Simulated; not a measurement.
# F3KMn, a composed functional: a self-consistent calculation at fixed positions

Program: an electronic-structure code (development build), plane waves with its own PAW datasets. The cell is strained, with displaced atoms. It was generated, and needn't be a real material.

## Input

Lengths are in Å, energies in eV and positions fractional. Keys for the starting density, mixing and convergence are left out.

```yaml
crystal:
  lattice:
    - [4.196872, 0.003083, -0.008649]
    - [0.003083, 4.199168, -0.011964]
    - [-0.008649, -0.011964, 4.18715]
  atoms:
    - { symbol: F, position: [0.476004, 0.002553, 0.985562] }
    - { symbol: F, position: [0.025851, 0.486357, 0.020475] }
    - { symbol: F, position: [0.950878, 0.040224, 0.518349] }
    - { symbol: K, position: [0.47911, 0.565266, 0.536521] }
    - { symbol: Mn, position: [0.028913, 0.998155, 0.012586], spin: 4.5 }
kpoints:
  mp_grid: { grid: [3, 3, 3], shift: [0, 0, 0] }
magnetization:
  spin_polarized: true
scf:
  occupations: { method: fermi_dirac }
hamiltonian:
  pseudopotentials: { kind: paw }
  xc: { exchange: pbe, correlation: pbe, exx: { coeff: 0.191 } }
basis:
  ecutwfc: 420
```

## Result

The hybrid ran on the mesh above. Its free energy and density were then corrected to a 4×4×4 mesh, by adding the change that a PBE run showed between the two meshes.

- Free energy: -7867.0888 eV per cell, -1573.4178 eV per atom (its zero depends on the PAW datasets)
- Valence electrons: 45
- k-points at the start of the run: 14
- Spin: collinear
- Total spin moment of the cell: about 5.0 μB

Electrons near each atom are the smooth valence density's integral over a sphere (radii in Å: F 0.96, K 1.40, Mn 1.40). The spheres may overlap, only waves up to 11 Å⁻¹ are summed, and the values aren't ionic charges. The spin moments are the program's own, from other spheres that don't overlap.

| Atom | Electrons | Spin moment, μB |
|---|---|---|
| F 1 | 6.78 | 0.07 |
| F 2 | 6.76 | 0.07 |
| F 3 | 6.75 | 0.07 |
| K 4 | 7.83 | 0.00 |
| Mn 5 | 14.35 | 3.97 |

Long-wave Fourier components of the smooth valence density, as its integral over the cell times exp(-iG·r), in electrons:

| h k l | d, Å | Re | Im |
|---|---|---|---|
| 0 1 0 | 4.199 | 12.2 | 0.47 |
| 1 0 0 | 4.197 | 11.4 | -3.06 |
| 0 0 1 | 4.187 | 12.0 | 1.01 |
| 0 1 -1 | 2.973 | 9.78 | -0.97 |
| 1 1 0 | 2.971 | 9.48 | -3.13 |
| 1 0 -1 | 2.970 | 9.87 | -2.09 |
| 1 -1 0 | 2.966 | 8.23 | 3.99 |
| 1 0 1 | 2.958 | 9.38 | -7.12 |
| 0 1 1 | 2.957 | 9.06 | -1.03 |
| 1 1 -1 | 2.431 | -9.42 | -1.92 |
| 1 -1 1 | 2.422 | -8.61 | -5.21 |
| 1 -1 -1 | 2.419 | -7.25 | -6.63 |
| 1 1 1 | 2.415 | -8.94 | -0.10 |
| 0 2 0 | 2.100 | 22.3 | -3.59 |

This state isn't known to be the ground state.
